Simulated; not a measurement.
# BrH3Ca2, a composed functional: a self-consistent calculation at fixed positions

Program: an electronic-structure code (development build), plane waves with its own PAW datasets. The cell is a known structure type with other elements put in, at an estimated volume. It was generated, and needn't be a real material.

## Input

Lengths are in Å, energies in eV and positions fractional. Keys for the starting density, mixing and convergence are left out.

```yaml
crystal:
  lattice:
    - [2.065351, 3.577293, 0.0]
    - [-2.065351, 3.577293, 0.0]
    - [0.0, 0.0, 7.004704]
  atoms:
    - { symbol: Br, position: [0.0, 0.0, 0.5] }
    - { symbol: H, position: [0.3333, 0.3334, 0.1455] }
    - { symbol: H, position: [0.6667, 0.6666, 0.8545] }
    - { symbol: H, position: [0.0, 0.0, 0.0] }
    - { symbol: Ca, position: [0.3333, 0.3334, 0.80057] }
    - { symbol: Ca, position: [0.6667, 0.6666, 0.19943] }
kpoints:
  mp_grid: { grid: [3, 3, 2], shift: [0, 0, 0] }
magnetization:
  spin_polarized: false
scf:
  occupations: { method: fermi_dirac }
hamiltonian:
  pseudopotentials: { kind: paw }
  xc: { preset: r2scan0, exx: 0.109 }
basis:
  ecutwfc: 500
```

## Result

The hybrid ran on the mesh above. Its free energy and density were then corrected to a 5×5×3 mesh, by adding the change that an r2SCAN run showed between the two meshes.

- Free energy: -6489.8285 eV per cell, -1081.6381 eV per atom (its zero depends on the PAW datasets)
- Valence electrons: 30
- k-points at the start of the run: 8
- Spin: not polarised

Electrons near each atom are the smooth valence density's integral over a sphere (radii in Å: Br 1.40, H 0.66, Ca 1.40). The spheres may overlap, only waves up to 11 Å⁻¹ are summed, and the values aren't ionic charges.

| Atom | Electrons |
|---|---|
| Br 1 | 6.14 |
| H 2 | 0.66 |
| H 3 | 0.66 |
| H 4 | 0.61 |
| Ca 5 | 8.30 |
| Ca 6 | 8.30 |

Long-wave Fourier components of the smooth valence density, as its integral over the cell times exp(-iG·r), in electrons:

| h k l | d, Å | Re | Im |
|---|---|---|---|
| 0 0 1 | 7.005 | 1.75 | 0.00 |
| 1 1 0 | 3.577 | -2.53 | 0.00 |
| 1 0 0 | 3.577 | -2.53 | 0.00 |
| 0 1 0 | 3.577 | -2.54 | 0.00 |
| 0 0 2 | 3.502 | -5.94 | 0.00 |
| 1 1 1 | 3.186 | -13.1 | 0.00 |
| 1 1 -1 | 3.186 | 3.68 | 0.00 |
| 1 0 1 | 3.186 | 3.68 | 0.00 |
| 1 0 -1 | 3.186 | -13.1 | 0.00 |
| 0 1 1 | 3.186 | 3.67 | 0.00 |
| 0 1 -1 | 3.186 | -13.1 | 0.00 |
| 1 0 2 | 2.503 | 10.3 | 0.00 |
| 1 0 -2 | 2.503 | 2.82 | 0.00 |
| 1 1 2 | 2.503 | 2.82 | 0.00 |

This state isn't known to be the ground state.
